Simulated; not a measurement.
# Mo4InGe4Ni2, a composed functional: a self-consistent calculation at fixed positions

Program: an electronic-structure code (development build), plane waves with its own PAW datasets. The cell is a known structure type with other elements put in, at an estimated volume. It was generated, and needn't be a real material.

## Input

Lengths are in Å, energies in eV and positions fractional. Keys for the starting density, mixing and convergence are left out.

```yaml
crystal:
  lattice:
    - [0.0, 3.920847, 0.0]
    - [7.168166, -1.960424, 0.0]
    - [2.066184, 0.0, -6.18521]
  atoms:
    - { symbol: Mo, position: [0.40907, 0.81814, 0.38928] }
    - { symbol: Mo, position: [0.59093, 0.18186, 0.61072] }
    - { symbol: Mo, position: [0.34474, 0.68948, 0.93673] }
    - { symbol: Mo, position: [0.65526, 0.31052, 0.06327] }
    - { symbol: In, position: [0.0, 0.0, 0.0] }
    - { symbol: Ge, position: [0.20178, 0.40356, 0.73411] }
    - { symbol: Ge, position: [0.79822, 0.59644, 0.26589] }
    - { symbol: Ge, position: [0.0649, 0.1298, 0.33817] }
    - { symbol: Ge, position: [0.9351, 0.8702, 0.66183] }
    - { symbol: Ni, position: [0.21761, 0.43522, 0.3593] }
    - { symbol: Ni, position: [0.78239, 0.56478, 0.6407] }
kpoints:
  mp_grid: { grid: [5, 3, 3], shift: [0.5, 0.0, 0.5] }
magnetization:
  spin_polarized: false
scf:
  occupations: { method: fermi_dirac, width: 0.0273 }
  lower_state_search: "off"
hamiltonian:
  pseudopotentials: { kind: paw }
  xc: { exchange: r2scan, correlation: pbesol }
basis:
  ecutwfc: 500
```

## Result

- Free energy: -54449.8910 eV per cell, -4949.9901 eV per atom (its zero depends on the PAW datasets)
- Energy extrapolated to zero smearing: -54449.8833 eV per cell
- Valence electrons: 161
- k-points at the start of the run: 23
- Spin: not polarised

Electrons near each atom are the smooth valence density's integral over a sphere (radii in Å: Mo 1.40, In 1.40, Ge 1.40, Ni 1.38). The spheres may overlap, only waves up to 11 Å⁻¹ are summed, and the values aren't ionic charges.

| Atom | Electrons |
|---|---|
| Mo 1 | 12.44 |
| Mo 2 | 12.44 |
| Mo 3 | 12.42 |
| Mo 4 | 12.42 |
| In 5 | 11.58 |
| Ge 6 | 13.42 |
| Ge 7 | 13.42 |
| Ge 8 | 13.49 |
| Ge 9 | 13.49 |
| Ni 10 | 18.19 |
| Ni 11 | 18.19 |

Long-wave Fourier components of the smooth valence density, as its integral over the cell times exp(-iG·r), in electrons:

| h k l | d, Å | Re | Im |
|---|---|---|---|
| 0 1 0 | 6.799 | -22.1 | 0.00 |
| 0 0 1 | 6.185 | -22.1 | 0.00 |
| 0 1 1 | 5.530 | 1.63 | 0.00 |
| 0 1 -1 | 3.989 | 14.1 | 0.00 |
| 1 0 0 | 3.767 | 15.0 | 0.00 |
| 1 -1 0 | 3.767 | 15.0 | 0.00 |
| 0 2 1 | 3.481 | -14.7 | 0.00 |
| 0 2 0 | 3.399 | 10.3 | 0.00 |
| 1 0 1 | 3.351 | -13.4 | 0.00 |
| 1 -1 -1 | 3.351 | -13.4 | 0.00 |
| 0 1 2 | 3.227 | 16.2 | 0.00 |
| 1 0 -1 | 3.099 | 5.49 | 0.00 |
| 1 -1 1 | 3.099 | 5.50 | 0.00 |
| 0 0 2 | 3.093 | -11.9 | 0.00 |

This state isn't known to be the ground state.
